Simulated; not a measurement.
# HSnSiCa, PBE0 with spin-orbit coupling: a self-consistent calculation at fixed positions

Program: an electronic-structure code (development build), plane waves with its own PAW datasets. The cell is a known structure type with other elements put in, then strained and with its atoms displaced. It was generated, and needn't be a real material.

## Input

Lengths are in Å, energies in eV and positions fractional. Keys for the starting density, mixing and convergence are left out.

```yaml
crystal:
  lattice:
    - [2.225863, 3.802263, 0.010237]
    - [-2.170022, 3.770023, 0.022834]
    - [-0.014271, 0.02163, 4.978411]
  atoms:
    - { symbol: H, position: [0.672246, 0.682556, 0.976346] }
    - { symbol: Sn, position: [0.339468, 0.314295, 0.449584] }
    - { symbol: Si, position: [0.649456, 0.657122, 0.616616] }
    - { symbol: Ca, position: [0.980155, 0.010648, 0.009747] }
kpoints:
  mp_grid: { grid: [3, 3, 2], shift: [0, 0, 0] }
magnetization:
  noncollinear: true
  spin_orbit: true
scf:
  occupations: { method: fermi_dirac }
hamiltonian:
  pseudopotentials: { kind: paw_fr }
  xc: pbe0
basis:
  ecutwfc: 420
```

## Result

The hybrid ran on the mesh above. Its free energy and density were then corrected to a 5×5×4 mesh, by adding the change that a PBE run showed between the two meshes.

- Free energy: -8495.9205 eV per cell, -2123.9801 eV per atom (its zero depends on the PAW datasets)
- Valence electrons: 29
- k-points at the start of the run: 10
- Spin: spinor wavefunctions, with every site's spin moment under 0.01 μB

Electrons near each atom are the smooth valence density's integral over a sphere (radii in Å: H 0.66, Sn 1.40, Si 1.40, Ca 1.40). The spheres may overlap, only waves up to 11 Å⁻¹ are summed, and the values aren't ionic charges.

| Atom | Electrons |
|---|---|
| H 1 | 0.63 |
| Sn 2 | 12.35 |
| Si 3 | 3.29 |
| Ca 4 | 8.35 |

Long-wave Fourier components of the smooth valence density, as its integral over the cell times exp(-iG·r), in electrons:

| h k l | d, Å | Re | Im |
|---|---|---|---|
| 0 0 1 | 4.978 | -4.06 | -2.15 |
| 1 0 0 | 3.826 | -0.10 | -5.30 |
| 1 1 0 | 3.786 | -0.13 | 6.10 |
| 0 1 0 | 3.777 | 1.39 | -7.19 |
| 1 0 -1 | 3.034 | 12.6 | 6.65 |
| 1 0 1 | 3.033 | 7.04 | 7.84 |
| 1 1 1 | 3.026 | 12.8 | -5.03 |
| 0 1 1 | 3.023 | 5.68 | 6.99 |
| 1 1 -1 | 3.001 | 6.91 | -6.67 |
| 0 1 -1 | 2.996 | 11.7 | 6.42 |
| 0 0 2 | 2.489 | 10.7 | 3.03 |
| 2 1 0 | 2.203 | 10.6 | 0.94 |
| 1 -1 0 | 2.198 | 10.5 | -0.11 |
| 1 2 0 | 2.175 | 10.3 | 1.01 |

This state isn't known to be the ground state.
